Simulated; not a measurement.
# Fe4Sb2, HSE06: a self-consistent calculation at fixed positions

Program: an electronic-structure code (development build), plane waves with its own PAW datasets. The cell is a known structure type with other elements put in, at an estimated volume. It was generated, and needn't be a real material.

## Input

Lengths are in Å, energies in eV and positions fractional. Keys for the starting density, mixing and convergence are left out.

```yaml
crystal:
  lattice:
    - [3.921404, 0.0, 0.0]
    - [0.0, 3.921404, 0.0]
    - [0.0, 0.0, 5.98346]
  atoms:
    - { symbol: Fe, position: [0.0, 0.0, 0.0], spin: 4.0 }
    - { symbol: Fe, position: [0.5, 0.5, 0.0], spin: 4.0 }
    - { symbol: Sb, position: [0.5, 0.0, 0.7] }
    - { symbol: Sb, position: [0.0, 0.5, 0.3] }
    - { symbol: Fe, position: [0.5, 0.0, 0.27], spin: 4.0 }
    - { symbol: Fe, position: [0.0, 0.5, 0.73], spin: 4.0 }
kpoints:
  mp_grid: { grid: [3, 3, 2], shift: [0, 0, 0] }
magnetization:
  spin_polarized: true
scf:
  occupations: { method: methfessel_paxton, width: 0.0467 }
hamiltonian:
  pseudopotentials: { kind: paw }
  xc: hse06
basis:
  ecutwfc: 420
```

## Result

The hybrid ran on the mesh above. Its free energy and density were then corrected to a 5×5×3 mesh, by adding the change that a PBE run showed between the two meshes.

- Free energy: -30893.1782 eV per cell, -5148.8630 eV per atom (its zero depends on the PAW datasets)
- Valence electrons: 94
- Spin: collinear
- Total spin moment of the cell: about 11.2 μB

Electrons near each atom are the smooth valence density's integral over a sphere (radii in Å: Fe 1.40, Sb 1.40). The spheres may overlap, only waves up to 11 Å⁻¹ are summed, and the values aren't ionic charges. The spin moments are the program's own, from other spheres that don't overlap.

| Atom | Electrons | Spin moment, μB |
|---|---|---|
| Fe 1 | 15.90 | 3.02 |
| Fe 2 | 15.90 | 2.96 |
| Sb 3 | 13.41 | -0.04 |
| Sb 4 | 13.40 | -0.04 |
| Fe 5 | 15.73 | 3.00 |
| Fe 6 | 15.73 | 3.00 |

Long-wave Fourier components of the smooth valence density, as its integral over the cell times exp(-iG·r), in electrons:

| h k l | d, Å | Re | Im |
|---|---|---|---|
| 0 0 1 | 5.984 | 17.5 | 0.00 |
| 0 1 1 | 3.280 | -0.01 | -5.68 |
| 0 1 -1 | 3.280 | -0.01 | 5.68 |
| 1 0 1 | 3.280 | -0.01 | 5.68 |
| 1 0 -1 | 3.280 | -0.01 | -5.68 |
| 0 0 2 | 2.992 | -13.6 | 0.00 |
| 1 1 0 | 2.773 | -16.6 | 0.00 |
| 1 -1 0 | 2.773 | -16.6 | 0.00 |
| 1 1 1 | 2.516 | 27.5 | 0.00 |
| 1 1 -1 | 2.516 | 27.5 | 0.00 |
| 1 -1 1 | 2.516 | 27.5 | 0.00 |
| 1 -1 -1 | 2.516 | 27.5 | 0.00 |
| 0 1 2 | 2.378 | -0.01 | -3.64 |
| 0 1 -2 | 2.378 | -0.01 | 3.64 |

This state isn't known to be the ground state.
